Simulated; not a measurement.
# Ce7Hg7, PBE: a self-consistent calculation at fixed positions

Program: an electronic-structure code (development build), plane waves with its own PAW datasets. The cell is a slab in vacuum. It was generated, and needn't be a real material.

## Input

Lengths are in Å, energies in eV and positions fractional. Keys for the starting density, mixing and convergence are left out.

```yaml
crystal:
  lattice:
    - [8.525523, 0.0, 0.0]
    - [-0.118546, -3.77001, 0.0]
    - [0.0, 0.0, 22.148348]
  atoms:
    - { symbol: Ce, position: [0.697646, 0.981425, 0.060761] }
    - { symbol: Ce, position: [0.310916, 0.982019, 0.138549] }
    - { symbol: Ce, position: [0.914657, 0.962975, 0.206402] }
    - { symbol: Ce, position: [0.518683, 0.00035, 0.28707] }
    - { symbol: Ce, position: [0.103828, 0.010507, 0.366518] }
    - { symbol: Ce, position: [0.726854, 0.021193, 0.440789] }
    - { symbol: Ce, position: [0.329554, 0.008083, 0.519585] }
    - { symbol: Hg, position: [0.396383, 0.510387, 0.012203] }
    - { symbol: Hg, position: [0.014915, 0.471651, 0.099493] }
    - { symbol: Hg, position: [0.620133, 0.485863, 0.174657] }
    - { symbol: Hg, position: [0.205608, 0.518706, 0.246595] }
    - { symbol: Hg, position: [0.817022, 0.466528, 0.325579] }
    - { symbol: Hg, position: [0.421459, 0.462271, 0.408823] }
    - { symbol: Hg, position: [0.020321, 0.48974, 0.477342] }
kpoints:
  mp_grid: { grid: [2, 5, 1], shift: [0.0, 0.0, 0.0] }
magnetization:
  spin_polarized: false
scf:
  occupations: { method: fermi_dirac }
  lower_state_search: "off"
hamiltonian:
  pseudopotentials: { kind: paw }
  xc: pbe
basis:
  ecutwfc: 420
```

## Result

- Free energy: -142724.0288 eV per cell, -10194.5735 eV per atom (its zero depends on the PAW datasets)
- Energy extrapolated to zero smearing: -142722.9242 eV per cell
- Valence electrons: 224
- k-points at the start of the run: 6
- Spin: not polarised

Electrons near each atom are the smooth valence density's integral over a sphere (radii in Å: Ce 1.40, Hg 1.40). The spheres may overlap, only waves up to 11 Å⁻¹ are summed, and the values aren't ionic charges.

| Atom | Electrons |
|---|---|
| Ce 1 | 9.31 |
| Ce 2 | 9.33 |
| Ce 3 | 9.35 |
| Ce 4 | 9.31 |
| Ce 5 | 9.32 |
| Ce 6 | 9.32 |
| Ce 7 | 9.30 |
| Hg 8 | 18.52 |
| Hg 9 | 18.63 |
| Hg 10 | 18.72 |
| Hg 11 | 18.69 |
| Hg 12 | 18.70 |
| Hg 13 | 18.67 |
| Hg 14 | 18.64 |

Long-wave Fourier components of the smooth valence density, as its integral over the cell times exp(-iG·r), in electrons:

| h k l | d, Å | Re | Im |
|---|---|---|---|
| 0 0 1 | 22.148 | -11.6 | -129 |
| 0 0 2 | 11.074 | 14.3 | -2.51 |
| 1 0 0 | 8.521 | -1.79 | -10.9 |
| 1 0 1 | 7.953 | -9.58 | -1.47 |
| 1 0 -1 | 7.953 | -18.1 | 6.02 |
| 0 0 3 | 7.383 | -14.0 | -34.8 |
| 1 0 2 | 6.753 | -7.85 | -17.5 |
| 1 0 -2 | 6.753 | -4.00 | -11.3 |
| 1 0 3 | 5.580 | -9.93 | -0.14 |
| 1 0 -3 | 5.580 | -23.1 | 6.02 |
| 0 0 4 | 5.537 | 13.1 | 6.06 |
| 1 0 4 | 4.643 | -1.44 | -32.6 |
| 1 0 -4 | 4.643 | -7.63 | -8.28 |
| 0 0 5 | 4.430 | -1.19 | -14.9 |

This state isn't known to be the ground state.
